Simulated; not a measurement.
# CrSmO3, a composed functional +U: a self-consistent calculation at fixed positions

Program: an electronic-structure code (development build), plane waves with its own PAW datasets. The cell matches entry 4124865 of the Crystallography Open Database, at 1.030 times its volume per atom.

## Input

Lengths are in Å, energies in eV and positions fractional. Keys for the starting density, mixing and convergence are left out.

```yaml
crystal:
  lattice:
    - [3.89805386, 0.0, 0.0]
    - [0.0, 3.89805386, 0.0]
    - [0.0, 0.0, 3.89805386]
  atoms:
    - { symbol: Cr, position: [0.5, 0.5, 0.5] }
    - { symbol: Sm, position: [0.0, 0.0, 0.0] }
    - { symbol: O, position: [0.5, 0.5, 0.0] }
    - { symbol: O, position: [0.0, 0.5, 0.5] }
    - { symbol: O, position: [0.5, 0.0, 0.5] }
kpoints:
  mp_grid: { grid: [5, 5, 5], shift: [0.0, 0.0, 0.0] }
magnetization:
  spin_polarized: false
scf:
  occupations: { method: cold, width: 0.0659 }
hamiltonian:
  pseudopotentials: { kind: paw }
  xc: { exchange: b88, correlation: pbe }
  hubbard:
    projectors: all-electron-ortho-atomic
    sites:
      - { species: Cr, l: d, u_eff: 2.49 }
      - { species: Sm, l: f, u_eff: 5.46 }
basis:
  ecutwfc: 420
```

## Result

- Free energy: -13357.9127 eV per cell, -2671.5825 eV per atom (its zero depends on the PAW datasets)
- Energy extrapolated to zero smearing: -13357.9139 eV per cell
- Valence electrons: 48
- k-points at the start of the run: 63 (the crystal's symmetry wasn't imposed)
- Spin: not polarised

Electrons near each atom are the smooth valence density's integral over a sphere (radii in Å: Cr 1.40, Sm 1.40, O 0.95). The spheres may overlap, only waves up to 11 Å⁻¹ are summed, and the values aren't ionic charges.

| Atom | Electrons |
|---|---|
| Cr 1 | 14.40 |
| Sm 2 | 13.67 |
| O 3 | 5.69 |
| O 4 | 5.69 |
| O 5 | 5.69 |

Eigenvalues of the Hubbard occupation matrices (for one spin):

- Cr 1 3d: 0.31 0.31 0.54 0.56 0.57
- Sm 2 4f: 0.00 0.00 0.01 0.01 0.86 0.99 0.99

Long-wave Fourier components of the smooth valence density, as the integral over the cell of the density times exp(-iG·r), in electrons:

| h k l | d, Å | Re | Im |
|---|---|---|---|
| 0 0 1 | 3.898 | -4.99 | 0.00 |
| 0 1 0 | 3.898 | -4.99 | 0.00 |
| 1 0 0 | 3.898 | -4.99 | 0.00 |
| 0 1 1 | 2.756 | 12.5 | 0.00 |
| 0 1 -1 | 2.756 | 12.5 | 0.00 |
| 1 0 1 | 2.756 | 12.5 | 0.00 |
| 1 0 -1 | 2.756 | 12.5 | 0.00 |
| 1 1 0 | 2.756 | 12.5 | 0.00 |
| 1 -1 0 | 2.756 | 12.5 | 0.00 |
| 1 1 1 | 2.251 | 9.43 | 0.00 |
| 1 1 -1 | 2.251 | 9.41 | 0.00 |
| 1 -1 1 | 2.251 | 9.43 | 0.00 |
| 1 -1 -1 | 2.251 | 9.41 | 0.00 |
| 0 0 2 | 1.949 | 20.0 | 0.00 |

This state isn't known to be the ground state. Spin polarisation was switched off, and a magnetic state may lie much lower.
